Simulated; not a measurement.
# La4Si4, a composed functional: a self-consistent calculation at fixed positions

Program: an electronic-structure code (development build), plane waves with its own PAW datasets. The cell is strained, with displaced atoms. It was generated, and needn't be a real material.

## Input

Lengths are in Å, energies in eV and positions fractional. Keys for the starting density, mixing and convergence are left out.

```yaml
crystal:
  lattice:
    - [8.253065, -0.231067, -0.419345]
    - [-0.110019, 3.90847, 0.041208]
    - [-0.301247, 0.062174, 6.070518]
  atoms:
    - { symbol: La, position: [0.182146, 0.311184, 0.128295] }
    - { symbol: La, position: [0.318942, 0.724762, 0.638095] }
    - { symbol: La, position: [0.691936, 0.292091, 0.363417] }
    - { symbol: La, position: [0.811002, 0.747745, 0.930494] }
    - { symbol: Si, position: [0.028731, 0.250084, 0.572523] }
    - { symbol: Si, position: [0.458327, 0.73253, 0.069307] }
    - { symbol: Si, position: [0.532049, 0.250493, 0.848312] }
    - { symbol: Si, position: [0.984942, 0.661525, 0.397984] }
kpoints:
  mp_grid: { grid: [3, 5, 3], shift: [0.5, 0.0, 0.0] }
magnetization:
  spin_polarized: false
scf:
  occupations: { method: fermi_dirac }
  lower_state_search: "off"
hamiltonian:
  pseudopotentials: { kind: paw }
  xc: { exchange: b88, correlation: lda }
basis:
  ecutwfc: 420
```

## Result

- Free energy: -27969.9176 eV per cell, -3496.2397 eV per atom (its zero depends on the PAW datasets)
- Energy extrapolated to zero smearing: -27969.8099 eV per cell
- Valence electrons: 60
- k-points at the start of the run: 23
- Spin: not polarised

Electrons near each atom are the smooth valence density's integral over a sphere (radii in Å: La 1.40, Si 1.40). The spheres may overlap, only waves up to 11 Å⁻¹ are summed, and the values aren't ionic charges.

| Atom | Electrons |
|---|---|
| La 1 | 8.38 |
| La 2 | 8.45 |
| La 3 | 8.38 |
| La 4 | 8.35 |
| Si 5 | 3.86 |
| Si 6 | 3.59 |
| Si 7 | 3.57 |
| Si 8 | 3.99 |

Long-wave Fourier components of the smooth valence density, as its integral over the cell times exp(-iG·r), in electrons:

| h k l | d, Å | Re | Im |
|---|---|---|---|
| 1 0 0 | 8.213 | 0.21 | -0.10 |
| 0 0 1 | 6.047 | 1.82 | -1.73 |
| 1 0 -1 | 5.118 | -2.38 | 4.33 |
| 1 0 1 | 4.654 | 2.23 | -1.54 |
| 2 0 0 | 4.106 | -9.28 | 0.13 |
| 0 1 0 | 3.903 | -6.17 | 0.26 |
| 1 -1 0 | 3.603 | -1.36 | 1.85 |
| 2 0 -1 | 3.566 | 7.04 | -0.67 |
| 1 1 0 | 3.453 | -0.22 | 0.45 |
| 0 1 1 | 3.304 | -8.17 | 4.31 |
| 0 1 -1 | 3.255 | 9.00 | -0.12 |
| 2 0 1 | 3.250 | -9.23 | 2.17 |
| 1 -1 -1 | 3.178 | 11.0 | 1.23 |
| 1 1 -1 | 3.034 | -10.2 | -0.06 |

This state isn't known to be the ground state.
